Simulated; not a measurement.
# Ge3Zr3Ag3, LDA: a self-consistent calculation at fixed positions

Program: an electronic-structure code (development build), plane waves with its own PAW datasets. The cell is a known structure type with other elements put in, then strained and with its atoms displaced. It was generated, and needn't be a real material.

## Input

Lengths are in Å, energies in eV and positions fractional. Keys for the starting density, mixing and convergence are left out.

```yaml
crystal:
  lattice:
    - [6.913198, 0.044726, 0.013542]
    - [-3.417865, 5.928747, -0.023828]
    - [0.007947, -0.011558, 4.023848]
  atoms:
    - { symbol: Ge, position: [0.007631, 0.978112, 0.969061] }
    - { symbol: Zr, position: [0.533965, 0.976922, 0.985426] }
    - { symbol: Zr, position: [0.412491, 0.417199, 0.029406] }
    - { symbol: Zr, position: [0.988291, 0.569805, 0.02386] }
    - { symbol: Ge, position: [0.325051, 0.680322, 0.491119] }
    - { symbol: Ge, position: [0.67119, 0.34663, 0.524037] }
    - { symbol: Ag, position: [0.239444, 0.990887, 0.491075] }
    - { symbol: Ag, position: [0.782503, 0.779678, 0.502878] }
    - { symbol: Ag, position: [0.975574, 0.259113, 0.511757] }
kpoints:
  mp_grid: { grid: [3, 3, 5], shift: [0.0, 0.0, 0.5] }
magnetization:
  spin_polarized: false
scf:
  occupations: { method: fermi_dirac }
  lower_state_search: "off"
hamiltonian:
  pseudopotentials: { kind: paw }
  xc: lda
basis:
  ecutwfc: 420
```

## Result

- Free energy: -47257.3039 eV per cell, -5250.8115 eV per atom (its zero depends on the PAW datasets)
- Energy extrapolated to zero smearing: -47257.2088 eV per cell
- Valence electrons: 135
- k-points at the start of the run: 23
- Spin: not polarised

Electrons near each atom are the smooth valence density's integral over a sphere (radii in Å: Ge 1.40, Zr 1.40, Ag 1.40). The spheres may overlap, only waves up to 11 Å⁻¹ are summed, and the values aren't ionic charges.

| Atom | Electrons |
|---|---|
| Ge 1 | 13.24 |
| Zr 2 | 10.02 |
| Zr 3 | 9.89 |
| Zr 4 | 10.05 |
| Ge 5 | 13.25 |
| Ge 6 | 13.20 |
| Ag 7 | 18.43 |
| Ag 8 | 18.33 |
| Ag 9 | 18.26 |

Long-wave Fourier components of the smooth valence density, as its integral over the cell times exp(-iG·r), in electrons:

| h k l | d, Å | Re | Im |
|---|---|---|---|
| 1 0 0 | 6.012 | 14.1 | -0.79 |
| 0 1 0 | 5.951 | 11.4 | 4.20 |
| 1 -1 0 | 5.944 | 4.58 | -5.35 |
| 0 0 1 | 4.024 | -32.8 | 1.85 |
| 1 1 0 | 3.460 | 11.6 | -13.9 |
| 2 -1 0 | 3.456 | 9.64 | 14.0 |
| 1 -2 0 | 3.422 | 10.8 | -18.4 |
| 1 0 1 | 3.345 | -6.51 | -1.74 |
| 1 0 -1 | 3.343 | 0.78 | -5.62 |
| 0 1 -1 | 3.342 | -2.20 | -2.79 |
| 1 -1 1 | 3.342 | 4.40 | -0.38 |
| 0 1 1 | 3.324 | 1.91 | 3.48 |
| 1 -1 -1 | 3.322 | 4.79 | -1.80 |
| 2 0 0 | 3.006 | 0.47 | 9.71 |

This state isn't known to be the ground state.
